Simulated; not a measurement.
# Sb2P2O10, r2SCAN: a self-consistent calculation at fixed positions

Program: an electronic-structure code (development build), plane waves with its own PAW datasets. The cell matches entry 1530584 of the Crystallography Open Database, at 0.998 times its volume per atom.

## Input

Lengths are in Å, energies in eV and positions fractional. Keys for the starting density, mixing and convergence are left out.

```yaml
crystal:
  lattice:
    - [3.39281986, 4.01332969, 0.0]
    - [3.39281986, -4.01332969, 0.0]
    - [3.0752807, 0.0, -6.33327706]
  atoms:
    - { symbol: Sb, position: [0.0, 0.0, 0.0] }
    - { symbol: Sb, position: [0.0, 0.0, 0.5] }
    - { symbol: P, position: [0.3348, 0.6652, 0.75] }
    - { symbol: P, position: [0.6652, 0.3348, 0.25] }
    - { symbol: O, position: [0.8635, 0.3133, 0.3746] }
    - { symbol: O, position: [0.6867, 0.1365, 0.1254] }
    - { symbol: O, position: [0.1365, 0.6867, 0.6254] }
    - { symbol: O, position: [0.3133, 0.8635, 0.8746] }
    - { symbol: O, position: [0.6288, 0.7408, 0.5988] }
    - { symbol: O, position: [0.2592, 0.3712, 0.9012] }
    - { symbol: O, position: [0.3712, 0.2592, 0.4012] }
    - { symbol: O, position: [0.7408, 0.6288, 0.0988] }
    - { symbol: O, position: [0.9105, 0.0895, 0.75] }
    - { symbol: O, position: [0.0895, 0.9105, 0.25] }
kpoints:
  mp_grid: { grid: [4, 4, 3], shift: [0.5, 0.5, 0.5] }
magnetization:
  spin_polarized: false
scf:
  occupations: { method: gaussian, width: 0.2081 }
  lower_state_search: "off"
hamiltonian:
  pseudopotentials: { kind: paw }
  xc: r2scan
basis:
  ecutwfc: 500
```

## Result

- Free energy: -20203.5279 eV per cell, -1443.1091 eV per atom (its zero depends on the PAW datasets)
- Energy extrapolated to zero smearing: -20203.5279 eV per cell
- Valence electrons: 100
- k-points at the start of the run: 16
- Spin: not polarised

Electrons near each atom are the smooth valence density's integral over a sphere (radii in Å: Sb 1.40, P 1.39, O 0.95). The spheres may overlap, only waves up to 11 Å⁻¹ are summed, and the values aren't ionic charges.

| Atom | Electrons |
|---|---|
| Sb 1 | 13.98 |
| Sb 2 | 13.98 |
| P 3 | 9.89 |
| P 4 | 9.89 |
| O 5 | 5.98 |
| O 6 | 5.98 |
| O 7 | 5.98 |
| O 8 | 5.98 |
| O 9 | 6.00 |
| O 10 | 6.00 |
| O 11 | 6.00 |
| O 12 | 6.00 |
| O 13 | 5.86 |
| O 14 | 5.86 |

Long-wave Fourier components of the smooth valence density, as its integral over the cell times exp(-iG·r), in electrons:

| h k l | d, Å | Re | Im |
|---|---|---|---|
| 0 1 0 | 4.859 | 23.8 | 0.00 |
| 1 0 0 | 4.859 | 23.8 | 0.00 |
| 0 1 1 | 4.730 | -11.3 | 0.00 |
| 1 0 1 | 4.730 | 11.3 | 0.00 |
| 1 -1 0 | 4.013 | 19.0 | 0.00 |
| 1 -1 1 | 3.390 | -14.9 | 0.00 |
| 1 -1 -1 | 3.390 | 14.9 | 0.00 |
| 0 1 -1 | 3.335 | 12.9 | 0.00 |
| 1 0 -1 | 3.335 | -12.9 | 0.00 |
| 0 1 2 | 3.213 | 26.3 | 0.00 |
| 1 0 2 | 3.213 | 26.3 | 0.00 |
| 0 0 2 | 3.167 | 11.1 | 0.00 |
| 1 1 0 | 3.052 | 25.3 | 0.00 |
| 1 1 2 | 2.927 | 4.79 | 0.00 |

This state isn't known to be the ground state.
